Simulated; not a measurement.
# F3SrMn, a composed functional: a self-consistent calculation at fixed positions

Program: an electronic-structure code (development build), plane waves with its own PAW datasets. The cell is a crystal's, with a point defect. It was generated, and needn't be a real material.

## Input

Lengths are in Å, energies in eV and positions fractional. Keys for the starting density, mixing and convergence are left out.

```yaml
crystal:
  lattice:
    - [4.125693, -0.0002, 0.063745]
    - [-0.0002, 4.116545, -0.014089]
    - [0.063745, -0.014089, 4.11458]
  atoms:
    - { symbol: F, position: [0.495674, 0.977074, 0.008819] }
    - { symbol: F, position: [0.008115, 0.46996, 0.011385] }
    - { symbol: F, position: [0.046643, 0.972082, 0.480248] }
    - { symbol: Sr, position: [0.496056, 0.471081, 0.499761] }
    - { symbol: Mn, position: [0.024807, 0.951345, 0.973203], spin: 4.5 }
kpoints:
  mp_grid: { grid: [5, 5, 5], shift: [0, 0, 0] }
magnetization:
  spin_polarized: true
scf:
  occupations: { method: fermi_dirac, width: 0.024 }
hamiltonian:
  pseudopotentials: { kind: paw }
  xc: { exchange: pbe, correlation: pbe, exx: { coeff: 0.098 } }
basis:
  ecutwfc: 420
```

## Result

- Free energy: -9871.8028 eV per cell, -1974.3606 eV per atom (its zero depends on the PAW datasets)
- Energy extrapolated to zero smearing: -9871.8026 eV per cell
- Valence electrons: 46
- k-points at the start of the run: 63
- Spin: collinear
- Total spin moment of the cell: about 4.6 μB

Electrons near each atom are the smooth valence density's integral over a sphere (radii in Å: F 0.96, Sr 1.40, Mn 1.40). The spheres may overlap, only waves up to 11 Å⁻¹ are summed, and the values aren't ionic charges. The spin moments are the program's own, from other spheres that don't overlap.

| Atom | Electrons | Spin moment, μB |
|---|---|---|
| F 1 | 6.76 | 0.07 |
| F 2 | 6.75 | 0.07 |
| F 3 | 6.75 | 0.07 |
| Sr 4 | 7.97 | -0.04 |
| Mn 5 | 14.66 | 3.75 |

Long-wave Fourier components of the smooth valence density, as its integral over the cell times exp(-iG·r), in electrons:

| h k l | d, Å | Re | Im |
|---|---|---|---|
| 1 0 0 | 4.124 | 11.6 | -4.31 |
| 0 1 0 | 4.117 | 11.5 | 3.32 |
| 0 0 1 | 4.113 | 11.9 | 0.47 |
| 1 0 1 | 2.958 | 9.48 | 0.67 |
| 0 1 -1 | 2.920 | 9.25 | 1.61 |
| 1 1 0 | 2.914 | 9.21 | 0.15 |
| 1 -1 0 | 2.913 | 7.73 | -5.77 |
| 0 1 1 | 2.900 | 8.26 | 3.72 |
| 1 0 -1 | 2.868 | 9.06 | -1.28 |
| 1 -1 1 | 2.408 | -8.40 | 1.79 |
| 1 1 1 | 2.397 | -8.92 | 1.25 |
| 1 1 -1 | 2.359 | -8.00 | -1.74 |
| 1 -1 -1 | 2.348 | -9.21 | -1.01 |
| 2 0 0 | 2.062 | 21.7 | -4.79 |

This state isn't known to be the ground state.
